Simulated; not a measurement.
# ZrRb2Br6, PBE: a self-consistent calculation at fixed positions

Program: an electronic-structure code (development build), plane waves with its own PAW datasets. The cell is a known structure type with other elements put in, then strained and with its atoms displaced. It was generated, and needn't be a real material.

## Input

Lengths are in Å, energies in eV and positions fractional. Keys for the starting density, mixing and convergence are left out.

```yaml
crystal:
  lattice:
    - [-0.029146, 5.351279, 5.218413]
    - [5.405686, -0.064045, 5.253313]
    - [5.280804, 5.261296, 0.060836]
  atoms:
    - { symbol: Zr, position: [0.996499, 0.997044, 0.016873] }
    - { symbol: Rb, position: [0.24016, 0.239152, 0.26425] }
    - { symbol: Rb, position: [0.754362, 0.739433, 0.753104] }
    - { symbol: Br, position: [0.75275, 0.243753, 0.251213] }
    - { symbol: Br, position: [0.231648, 0.758174, 0.233894] }
    - { symbol: Br, position: [0.248201, 0.766976, 0.747736] }
    - { symbol: Br, position: [0.766161, 0.227234, 0.756425] }
    - { symbol: Br, position: [0.233695, 0.243291, 0.75272] }
    - { symbol: Br, position: [0.758488, 0.735727, 0.259021] }
kpoints:
  mp_grid: { grid: [3, 3, 3], shift: [0.5, 0.0, 0.0] }
magnetization:
  spin_polarized: false
scf:
  occupations: { method: fermi_dirac }
  lower_state_search: "off"
hamiltonian:
  pseudopotentials: { kind: paw }
  xc: pbe
basis:
  ecutwfc: 420
```

## Result

- Free energy: -27431.9305 eV per cell, -3047.9923 eV per atom (its zero depends on the PAW datasets)
- Energy extrapolated to zero smearing: -27431.9305 eV per cell
- Valence electrons: 72
- k-points at the start of the run: 14
- Spin: not polarised

Electrons near each atom are the smooth valence density's integral over a sphere (radii in Å: Zr 1.40, Rb 1.40, Br 1.40). The spheres may overlap, only waves up to 11 Å⁻¹ are summed, and the values aren't ionic charges.

| Atom | Electrons |
|---|---|
| Zr 1 | 10.10 |
| Rb 2 | 7.44 |
| Rb 3 | 7.43 |
| Br 4 | 6.13 |
| Br 5 | 6.20 |
| Br 6 | 6.12 |
| Br 7 | 6.13 |
| Br 8 | 6.16 |
| Br 9 | 6.13 |

Long-wave Fourier components of the smooth valence density, as its integral over the cell times exp(-iG·r), in electrons:

| h k l | d, Å | Re | Im |
|---|---|---|---|
| 0 1 0 | 6.203 | 11.4 | 0.18 |
| 1 0 0 | 6.149 | 12.6 | 0.28 |
| 1 1 1 | 6.108 | 11.8 | -0.40 |
| 0 0 1 | 6.014 | 9.50 | -0.85 |
| 0 1 1 | 5.356 | 6.41 | 0.48 |
| 1 0 1 | 5.337 | 6.62 | -0.79 |
| 1 1 0 | 5.205 | 6.43 | -1.54 |
| 1 -1 0 | 3.836 | 9.98 | -0.80 |
| 1 2 1 | 3.767 | 9.74 | 1.29 |
| 2 1 1 | 3.736 | 9.97 | -1.45 |
| 1 1 2 | 3.727 | 9.66 | -2.03 |
| 0 1 -1 | 3.716 | 9.63 | 0.94 |
| 1 0 -1 | 3.699 | 9.51 | 1.05 |
| 0 2 1 | 3.261 | 6.37 | -0.26 |

This state isn't known to be the ground state.
